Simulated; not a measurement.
# F6Be2, a composed functional: a self-consistent calculation at fixed positions

Program: an electronic-structure code (development build), plane waves with its own PAW datasets. The cell is a known structure type with other elements put in, then strained and with its atoms displaced. It was generated, and needn't be a real material.

## Input

Lengths are in Å, energies in eV and positions fractional. Keys for the starting density, mixing and convergence are left out.

```yaml
crystal:
  lattice:
    - [3.505324, 2.11586, -0.003014]
    - [3.576697, -2.181673, 0.061425]
    - [0.050285, 0.051313, -5.471821]
  atoms:
    - { symbol: F, position: [0.365258, 0.278916, 0.186838] }
    - { symbol: F, position: [0.556796, 0.902334, 0.45007] }
    - { symbol: Be, position: [0.607258, 0.66149, 0.583716] }
    - { symbol: F, position: [0.610653, 0.680393, 0.830307] }
    - { symbol: F, position: [0.032483, 0.342189, 0.524417] }
    - { symbol: Be, position: [0.399974, 0.229229, 0.431172] }
    - { symbol: F, position: [0.465092, 0.473299, 0.511528] }
    - { symbol: F, position: [0.001026, 0.00858, 0.008647] }
kpoints:
  mp_grid: { grid: [5, 5, 4], shift: [0.0, 0.0, 0.0] }
magnetization:
  spin_polarized: false
scf:
  occupations: { method: cold, width: 0.0219 }
  lower_state_search: "off"
hamiltonian:
  pseudopotentials: { kind: paw }
  xc: { exchange: r2scan, correlation: pbesol }
basis:
  ecutwfc: 500
```

## Result

- Free energy: -5047.6102 eV per cell, -630.9513 eV per atom (its zero depends on the PAW datasets)
- Energy extrapolated to zero smearing: -5047.6101 eV per cell
- Valence electrons: 46
- k-points at the start of the run: 51
- Spin: not polarised

Electrons near each atom are the smooth valence density's integral over a sphere (radii in Å: F 0.96, Be 1.31). The spheres may overlap, only waves up to 11 Å⁻¹ are summed, and the values aren't ionic charges.

| Atom | Electrons |
|---|---|
| F 1 | 6.69 |
| F 2 | 7.18 |
| Be 3 | 11.57 |
| F 4 | 6.71 |
| F 5 | 6.86 |
| Be 6 | 12.41 |
| F 7 | 7.14 |
| F 8 | 6.32 |

Long-wave Fourier components of the smooth valence density, as its integral over the cell times exp(-iG·r), in electrons:

| h k l | d, Å | Re | Im |
|---|---|---|---|
| 0 0 1 | 5.471 | -9.20 | -1.10 |
| 0 1 0 | 3.716 | -2.41 | -3.44 |
| 1 0 0 | 3.631 | -9.44 | -1.07 |
| 1 1 0 | 3.540 | -4.39 | -5.06 |
| 0 1 -1 | 3.103 | 16.3 | 6.52 |
| 1 0 1 | 3.055 | 1.42 | 1.94 |
| 0 1 1 | 3.045 | 0.14 | -1.26 |
| 1 0 -1 | 2.996 | 14.0 | -0.80 |
| 1 1 1 | 2.974 | 16.5 | 5.14 |
| 1 1 -1 | 2.970 | -1.43 | -1.14 |
| 0 0 2 | 2.735 | 13.6 | 0.89 |
| 0 1 -2 | 2.224 | 10.8 | -3.82 |
| 1 0 2 | 2.207 | -1.63 | -4.20 |
| 0 1 2 | 2.182 | -6.75 | 0.61 |

This state isn't known to be the ground state.
